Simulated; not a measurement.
# Br4Rb2I2PdS, PBE: a self-consistent calculation at fixed positions

Program: an electronic-structure code (development build), plane waves with its own PAW datasets. The cell is a crystal's, with a point defect. It was generated, and needn't be a real material.

## Input

Lengths are in Å, energies in eV and positions fractional. Keys for the starting density, mixing and convergence are left out.

```yaml
crystal:
  lattice:
    - [-4.340109, 4.30388, 4.660865]
    - [4.31375, -4.226742, 4.5644]
    - [4.383464, 4.270097, -4.588968]
  atoms:
    - { symbol: Br, position: [0.212984, 0.227262, 0.42504] }
    - { symbol: Br, position: [0.202277, 0.806711, 0.987677] }
    - { symbol: Br, position: [0.82783, 0.825019, 0.622285] }
    - { symbol: Br, position: [0.795108, 0.213303, 0.017344] }
    - { symbol: Rb, position: [0.251598, 0.741147, 0.48769] }
    - { symbol: Rb, position: [0.755179, 0.271592, 0.480015] }
    - { symbol: I, position: [0.362237, 0.364118, 0.023524] }
    - { symbol: I, position: [0.659227, 0.66008, 0.01626] }
    - { symbol: Pd, position: [0.017382, 0.01604, 0.990126] }
    - { symbol: S, position: [0.040218, 0.418065, 0.961817] }
kpoints:
  mp_grid: { grid: [3, 3, 3], shift: [0.5, 0.5, 0.5] }
magnetization:
  spin_polarized: false
scf:
  occupations: { method: gaussian, width: 0.2693 }
  lower_state_search: "off"
hamiltonian:
  pseudopotentials: { kind: paw }
  xc: pbe
basis:
  ecutwfc: 420
```

## Result

- Free energy: -40573.2679 eV per cell, -4057.3268 eV per atom (its zero depends on the PAW datasets)
- Energy extrapolated to zero smearing: -40573.2039 eV per cell
- Valence electrons: 104
- k-points at the start of the run: 14
- Spin: not polarised

Electrons near each atom are the smooth valence density's integral over a sphere (radii in Å: Br 1.40, Rb 1.40, I 1.40, Pd 1.40, S 1.32). The spheres may overlap, only waves up to 11 Å⁻¹ are summed, and the values aren't ionic charges.

| Atom | Electrons |
|---|---|
| Br 1 | 6.04 |
| Br 2 | 6.11 |
| Br 3 | 6.23 |
| Br 4 | 6.11 |
| Rb 5 | 7.43 |
| Rb 6 | 7.45 |
| I 7 | 15.05 |
| I 8 | 15.07 |
| Pd 9 | 17.38 |
| S 10 | 5.22 |

Long-wave Fourier components of the smooth valence density, as its integral over the cell times exp(-iG·r), in electrons:

| h k l | d, Å | Re | Im |
|---|---|---|---|
| 1 0 -1 | 6.346 | 7.91 | -5.82 |
| 1 0 0 | 6.333 | 10.8 | -2.31 |
| 0 1 0 | 6.309 | -0.57 | -3.32 |
| 0 1 -1 | 6.228 | 3.51 | -5.06 |
| 0 0 1 | 6.136 | 37.8 | -1.74 |
| 1 -1 0 | 6.075 | 29.8 | 2.97 |
| 1 1 -1 | 4.612 | 8.74 | -3.84 |
| 1 -1 -1 | 4.348 | 33.6 | 2.62 |
| 1 -1 1 | 4.286 | 33.5 | 1.54 |
| 2 0 -1 | 3.702 | 19.1 | -8.66 |
| 1 1 0 | 3.701 | 15.1 | -2.09 |
| 1 1 -2 | 3.673 | 12.3 | -7.44 |
| 0 2 -1 | 3.645 | 19.5 | -3.42 |
| 0 1 1 | 3.591 | -6.75 | 2.10 |

This state isn't known to be the ground state.
